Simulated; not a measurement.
# Rb4Si4H8, PBE: a self-consistent calculation at fixed positions

Program: an electronic-structure code (development build), plane waves with its own PAW datasets. The cell is a known structure type with other elements put in, then strained and with its atoms displaced. It was generated, and needn't be a real material.

## Input

Lengths are in Å, energies in eV and positions fractional. Keys for the starting density, mixing and convergence are left out.

```yaml
crystal:
  lattice:
    - [7.352135, -0.004591, 0.00041]
    - [-0.002762, 4.398767, -0.000804]
    - [0.000525, -0.001711, 9.419507]
  atoms:
    - { symbol: Rb, position: [0.3814, 0.248626, 0.169662] }
    - { symbol: Rb, position: [0.11623, 0.749722, 0.673819] }
    - { symbol: Rb, position: [0.883496, 0.242644, 0.326505] }
    - { symbol: Rb, position: [0.617123, 0.749285, 0.828044] }
    - { symbol: Si, position: [0.437749, 0.25203, 0.536276] }
    - { symbol: Si, position: [0.061451, 0.755854, 0.037377] }
    - { symbol: Si, position: [0.936648, 0.239724, 0.962521] }
    - { symbol: Si, position: [0.566333, 0.758386, 0.468479] }
    - { symbol: H, position: [0.220204, 0.252824, 0.484905] }
    - { symbol: H, position: [0.27719, 0.748141, 0.983716] }
    - { symbol: H, position: [0.719773, 0.24889, 0.022154] }
    - { symbol: H, position: [0.779522, 0.752393, 0.518479] }
    - { symbol: H, position: [0.10354, 0.749554, 0.207176] }
    - { symbol: H, position: [0.394356, 0.241218, 0.706658] }
    - { symbol: H, position: [0.604767, 0.749726, 0.297744] }
    - { symbol: H, position: [0.898313, 0.24962, 0.795685] }
kpoints:
  mp_grid: { grid: [3, 4, 2], shift: [0.5, 0.5, 0.0] }
magnetization:
  spin_polarized: false
scf:
  occupations: { method: fermi_dirac }
  lower_state_search: "off"
hamiltonian:
  pseudopotentials: { kind: paw }
  xc: pbe
basis:
  ecutwfc: 420
```

## Result

- Free energy: -15737.7756 eV per cell, -983.6110 eV per atom (its zero depends on the PAW datasets)
- Energy extrapolated to zero smearing: -15737.6592 eV per cell
- Valence electrons: 60
- k-points at the start of the run: 12
- Spin: not polarised

Electrons near each atom are the smooth valence density's integral over a sphere (radii in Å: Rb 1.40, Si 1.40, H 0.66). The spheres may overlap, only waves up to 11 Å⁻¹ are summed, and the values aren't ionic charges.

| Atom | Electrons |
|---|---|
| Rb 1 | 7.48 |
| Rb 2 | 7.48 |
| Rb 3 | 7.48 |
| Rb 4 | 7.48 |
| Si 5 | 3.47 |
| Si 6 | 3.47 |
| Si 7 | 3.48 |
| Si 8 | 3.49 |
| H 9 | 0.65 |
| H 10 | 0.65 |
| H 11 | 0.64 |
| H 12 | 0.66 |
| H 13 | 0.66 |
| H 14 | 0.66 |
| H 15 | 0.66 |
| H 16 | 0.67 |

Long-wave Fourier components of the smooth valence density, as its integral over the cell times exp(-iG·r), in electrons:

| h k l | d, Å | Re | Im |
|---|---|---|---|
| 0 0 1 | 9.419 | 0.21 | 0.16 |
| 1 0 0 | 7.352 | 0.16 | 0.05 |
| 1 0 1 | 5.796 | 0.91 | -0.29 |
| 1 0 -1 | 5.795 | 0.88 | -0.01 |
| 0 0 2 | 4.710 | -4.67 | -0.25 |
| 0 1 0 | 4.399 | 0.65 | 0.00 |
| 0 1 -1 | 3.986 | 15.1 | 0.17 |
| 0 1 1 | 3.985 | -15.1 | -0.36 |
| 1 0 2 | 3.966 | -14.2 | 0.18 |
| 1 0 -2 | 3.966 | 13.5 | -0.12 |
| 1 -1 0 | 3.777 | 0.38 | 0.18 |
| 1 1 0 | 3.773 | 0.08 | 0.21 |
| 2 0 0 | 3.676 | 4.72 | -0.08 |
| 1 -1 1 | 3.506 | 0.84 | -0.23 |

This state isn't known to be the ground state.
